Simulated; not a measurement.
# Er2As4Cu2, PBE: a self-consistent calculation at fixed positions

Program: an electronic-structure code (development build), plane waves with its own PAW datasets. The cell is strained, with displaced atoms. It was generated, and needn't be a real material.

## Input

Lengths are in Å, energies in eV and positions fractional. Keys for the starting density, mixing and convergence are left out.

```yaml
crystal:
  lattice:
    - [3.8021, 0.013362, -0.040398]
    - [0.013362, 3.725242, 0.044832]
    - [-0.102453, 0.113698, 9.289135]
  atoms:
    - { symbol: Er, position: [0.259551, 0.25083, 0.235409] }
    - { symbol: Er, position: [0.770807, 0.741203, 0.760705] }
    - { symbol: As, position: [0.781205, 0.300134, 0.993424] }
    - { symbol: As, position: [0.231342, 0.746614, 0.993509] }
    - { symbol: As, position: [0.732858, 0.71481, 0.351402] }
    - { symbol: As, position: [0.298713, 0.302595, 0.680892] }
    - { symbol: Cu, position: [0.705203, 0.240175, 0.500672] }
    - { symbol: Cu, position: [0.174588, 0.674884, 0.478164] }
kpoints:
  mp_grid: { grid: [5, 5, 2], shift: [0.5, 0.5, 0.0] }
magnetization:
  spin_polarized: false
scf:
  occupations: { method: fermi_dirac }
  lower_state_search: "off"
hamiltonian:
  pseudopotentials: { kind: paw }
  xc: pbe
basis:
  ecutwfc: 420
```

## Result

- Free energy: -56850.3147 eV per cell, -7106.2893 eV per atom (its zero depends on the PAW datasets)
- Energy extrapolated to zero smearing: -56849.8249 eV per cell
- Valence electrons: 142
- k-points at the start of the run: 26
- Spin: not polarised

Electrons near each atom are the smooth valence density's integral over a sphere (radii in Å: Er 1.40, As 1.40, Cu 1.40). The spheres may overlap, only waves up to 11 Å⁻¹ are summed, and the values aren't ionic charges.

| Atom | Electrons |
|---|---|
| Er 1 | 20.20 |
| Er 2 | 20.35 |
| As 3 | 14.28 |
| As 4 | 14.27 |
| As 5 | 14.87 |
| As 6 | 14.43 |
| Cu 7 | 19.09 |
| Cu 8 | 19.29 |

Long-wave Fourier components of the smooth valence density, as the integral over the cell of the density times exp(-iG·r), in electrons:

| h k l | d, Å | Re | Im |
|---|---|---|---|
| 0 0 1 | 9.286 | -19.3 | 0.27 |
| 0 0 2 | 4.643 | 10.3 | 8.00 |
| 1 0 0 | 3.801 | 2.88 | 1.37 |
| 0 1 0 | 3.724 | -17.3 | -0.81 |
| 1 0 -1 | 3.545 | 18.2 | -4.01 |
| 1 0 1 | 3.491 | -12.2 | -3.72 |
| 0 1 1 | 3.486 | -6.36 | -1.33 |
| 0 1 -1 | 3.428 | 16.7 | 1.23 |
| 0 0 3 | 3.095 | 4.57 | -9.73 |
| 1 0 -2 | 2.973 | 24.5 | 0.86 |
| 0 1 2 | 2.940 | -29.7 | -0.23 |
| 1 0 2 | 2.910 | -10.9 | 8.31 |
| 0 1 -2 | 2.871 | 19.2 | 3.32 |
| 1 1 0 | 2.670 | -4.63 | 16.9 |

This state isn't known to be the ground state. Spin polarisation was switched off, and a magnetic state may lie much lower.
